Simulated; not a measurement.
# F4ClCd2Dy, PBE: a self-consistent calculation at fixed positions

Program: an electronic-structure code (development build), plane waves with its own PAW datasets. The cell is a crystal's, with a point defect. It was generated, and needn't be a real material.

## Input

Lengths are in Å, energies in eV and positions fractional. Keys for the starting density, mixing and convergence are left out.

```yaml
crystal:
  lattice:
    - [3.935886, -0.051682, 0.034592]
    - [-0.051682, 3.589978, -0.059431]
    - [0.07979, -0.137085, 8.625917]
  atoms:
    - { symbol: F, position: [0.485807, 0.003941, 0.849419] }
    - { symbol: F, position: [0.023153, 0.511059, 0.839796] }
    - { symbol: Cl, position: [0.515125, 0.990759, 0.156893] }
    - { symbol: F, position: [0.029044, 0.503491, 0.160534] }
    - { symbol: F, position: [0.980751, 0.008454, 0.50011] }
    - { symbol: Cd, position: [0.511988, 0.519488, 0.72663] }
    - { symbol: Cd, position: [0.498835, 0.50158, 0.276322] }
    - { symbol: Dy, position: [0.999047, 0.990283, 0.999319] }
kpoints:
  mp_grid: { grid: [5, 5, 2], shift: [0.5, 0.5, 0.0] }
magnetization:
  spin_polarized: false
scf:
  occupations: { method: fermi_dirac }
  lower_state_search: "off"
hamiltonian:
  pseudopotentials: { kind: paw }
  xc: pbe
basis:
  ecutwfc: 420
```

## Result

- Free energy: -31422.5616 eV per cell, -3927.8202 eV per atom (its zero depends on the PAW datasets)
- Energy extrapolated to zero smearing: -31422.1970 eV per cell
- Valence electrons: 95
- k-points at the start of the run: 26
- Spin: not polarised

Electrons near each atom are the smooth valence density's integral over a sphere (radii in Å: F 0.96, Cl 1.28, Cd 1.40, Dy 1.40). The spheres may overlap, only waves up to 11 Å⁻¹ are summed, and the values aren't ionic charges.

| Atom | Electrons |
|---|---|
| F 1 | 6.81 |
| F 2 | 6.79 |
| Cl 3 | 7.09 |
| F 4 | 6.82 |
| F 5 | 6.57 |
| Cd 6 | 18.81 |
| Cd 7 | 19.39 |
| Dy 8 | 18.42 |

Long-wave Fourier components of the smooth valence density, as its integral over the cell times exp(-iG·r), in electrons:

| h k l | d, Å | Re | Im |
|---|---|---|---|
| 0 0 1 | 8.621 | 20.5 | 0.31 |
| 0 0 2 | 4.311 | -17.8 | 1.87 |
| 1 0 0 | 3.934 | -8.56 | -0.15 |
| 1 0 1 | 3.603 | 12.7 | -3.01 |
| 0 1 0 | 3.588 | -10.9 | 3.15 |
| 1 0 -1 | 3.556 | 13.8 | -0.74 |
| 0 1 -1 | 3.351 | 13.3 | -0.18 |
| 0 1 1 | 3.275 | 10.1 | 2.60 |
| 1 0 2 | 2.931 | 42.6 | -1.64 |
| 1 0 -2 | 2.881 | 40.3 | 2.97 |
| 0 0 3 | 2.874 | -0.31 | 0.78 |
| 0 1 -2 | 2.802 | 43.0 | -3.02 |
| 0 1 2 | 2.715 | 43.0 | 0.33 |
| 1 -1 0 | 2.687 | 23.4 | 2.12 |

This state isn't known to be the ground state.
